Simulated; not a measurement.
# Zn4Ce4, PBE: a self-consistent calculation at fixed positions

Program: an electronic-structure code (development build), plane waves with its own PAW datasets. The cell is strained, with displaced atoms. It was generated, and needn't be a real material.

## Input

Lengths are in Å, energies in eV and positions fractional. Keys for the starting density, mixing and convergence are left out.

```yaml
crystal:
  lattice:
    - [3.707316, 3.699179, -3.769161]
    - [-3.774455, 3.665296, 3.66814]
    - [3.729866, -0.08408, 3.707631]
  atoms:
    - { symbol: Zn, position: [0.251029, 0.269887, 0.554052] }
    - { symbol: Zn, position: [0.720629, 0.732221, 0.491553] }
    - { symbol: Zn, position: [0.523739, 0.001857, 0.970373] }
    - { symbol: Zn, position: [0.991375, 0.519752, 0.033088] }
    - { symbol: Ce, position: [0.016125, 0.965571, 0.993443] }
    - { symbol: Ce, position: [0.465061, 0.460056, 0.986243] }
    - { symbol: Ce, position: [0.763275, 0.274205, 0.52603] }
    - { symbol: Ce, position: [0.229306, 0.733027, 0.544791] }
kpoints:
  mp_grid: { grid: [3, 3, 4], shift: [0.5, 0.5, 0.0] }
magnetization:
  spin_polarized: false
scf:
  occupations: { method: fermi_dirac }
  lower_state_search: "off"
hamiltonian:
  pseudopotentials: { kind: paw }
  xc: pbe
basis:
  ecutwfc: 420
```

## Result

- Free energy: -39579.3742 eV per cell, -4947.4218 eV per atom (its zero depends on the PAW datasets)
- Energy extrapolated to zero smearing: -39578.9018 eV per cell
- Valence electrons: 96
- k-points at the start of the run: 19
- Spin: not polarised

Electrons near each atom are the smooth valence density's integral over a sphere (radii in Å: Zn 1.40, Ce 1.40). The spheres may overlap, only waves up to 11 Å⁻¹ are summed, and the values aren't ionic charges.

| Atom | Electrons |
|---|---|
| Zn 1 | 11.32 |
| Zn 2 | 11.16 |
| Zn 3 | 11.19 |
| Zn 4 | 11.28 |
| Ce 5 | 9.34 |
| Ce 6 | 9.39 |
| Ce 7 | 9.33 |
| Ce 8 | 9.38 |

Long-wave Fourier components of the smooth valence density, as its integral over the cell times exp(-iG·r), in electrons:

| h k l | d, Å | Re | Im |
|---|---|---|---|
| 1 0 0 | 6.056 | 0.19 | -0.91 |
| 0 1 0 | 6.018 | -4.82 | 0.99 |
| 1 -1 0 | 5.274 | -0.26 | -2.15 |
| 0 0 1 | 5.257 | 0.63 | 7.63 |
| 0 1 -1 | 4.019 | 0.82 | -2.33 |
| 1 0 -1 | 4.016 | -3.92 | 2.86 |
| 1 0 1 | 3.925 | 5.13 | -4.41 |
| 0 1 1 | 3.902 | 7.33 | 3.18 |
| 1 -1 1 | 3.735 | -13.0 | -2.85 |
| 1 -1 -1 | 3.712 | -11.7 | -4.58 |
| 1 1 0 | 3.681 | -13.5 | 4.19 |
| 2 -1 0 | 3.181 | -2.55 | -7.74 |
| 1 -2 0 | 3.165 | -1.80 | 2.39 |
| 1 1 -1 | 3.062 | 0.46 | 5.71 |

This state isn't known to be the ground state.
